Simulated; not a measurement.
# SmCl, RPBE with spin-orbit coupling: a self-consistent calculation at fixed positions

Program: an electronic-structure code (development build), plane waves with its own PAW datasets. The cell is a known structure type with other elements put in, then strained and with its atoms displaced. It was generated, and needn't be a real material.

## Input

Lengths are in Å, energies in eV and positions fractional. Keys for the starting density, mixing and convergence are left out.

```yaml
crystal:
  lattice:
    - [-0.012635, 2.866643, 2.828482]
    - [2.838157, -0.006082, 2.821929]
    - [2.834035, 2.855968, -0.00196]
  atoms:
    - { symbol: Sm, position: [0.983949, 0.019419, 0.999457], spin: 5, spin_axis: [-0.00314, 0.71183, 0.70235] }
    - { symbol: Cl, position: [0.520215, 0.503906, 0.474895] }
kpoints:
  mp_grid: { grid: [6, 6, 6], shift: [0.0, 0.5, 0.5] }
magnetization:
  noncollinear: true
  spin_orbit: true
scf:
  occupations: { method: fermi_dirac }
hamiltonian:
  pseudopotentials: { kind: paw_fr }
  xc: rpbe
basis:
  ecutwfc: 420
```

## Result

- Free energy: -9349.8559 eV per cell, -4674.9279 eV per atom (its zero depends on the PAW datasets)
- Energy extrapolated to zero smearing: -9349.7645 eV per cell
- Valence electrons: 23
- k-points at the start of the run: 216
- Spin: spinor wavefunctions
- Total spin moment of the cell: about (0.7, -0.2, 6.3) μB

Electrons near each atom are the smooth valence density's integral over a sphere (radii in Å: Sm 1.40, Cl 1.28). The spheres may overlap, only waves up to 11 Å⁻¹ are summed, and the values aren't ionic charges. The spin moments are the program's own, under a smooth weight round each atom that overlaps its neighbours', so an atom can show some of a neighbour's spin and they needn't add up to the total.

| Atom | Electrons | Spin moment (x, y, z), μB |
|---|---|---|
| Sm 1 | 13.93 | 0.57, -0.21, 5.44 |
| Cl 2 | 6.37 | 0.01, 0.00, 0.05 |

Long-wave Fourier components of the smooth valence density, as its integral over the cell times exp(-iG·r), in electrons:

| h k l | d, Å | Re | Im |
|---|---|---|---|
| 1 0 0 | 3.296 | 5.65 | 1.49 |
| 0 1 0 | 3.285 | 5.58 | -1.08 |
| 0 0 1 | 3.279 | 5.70 | -0.60 |
| 1 1 1 | 3.276 | 5.64 | -0.20 |
| 1 0 1 | 2.864 | 11.7 | 0.98 |
| 0 1 1 | 2.842 | 11.5 | -0.57 |
| 1 1 0 | 2.826 | 11.5 | -0.66 |
| 1 -1 0 | 2.023 | 6.68 | 1.02 |
| 2 1 1 | 2.013 | 6.71 | 0.26 |
| 1 1 2 | 2.012 | 6.71 | 0.16 |
| 0 1 -1 | 2.010 | 6.65 | -0.92 |
| 1 0 -1 | 2.007 | 6.60 | 0.10 |
| 1 2 1 | 2.001 | 6.59 | -0.75 |
| 2 0 1 | 1.728 | 3.12 | 0.87 |

This state isn't known to be the ground state. An open f shell has many self-consistent states, and a run often ends in a higher one.
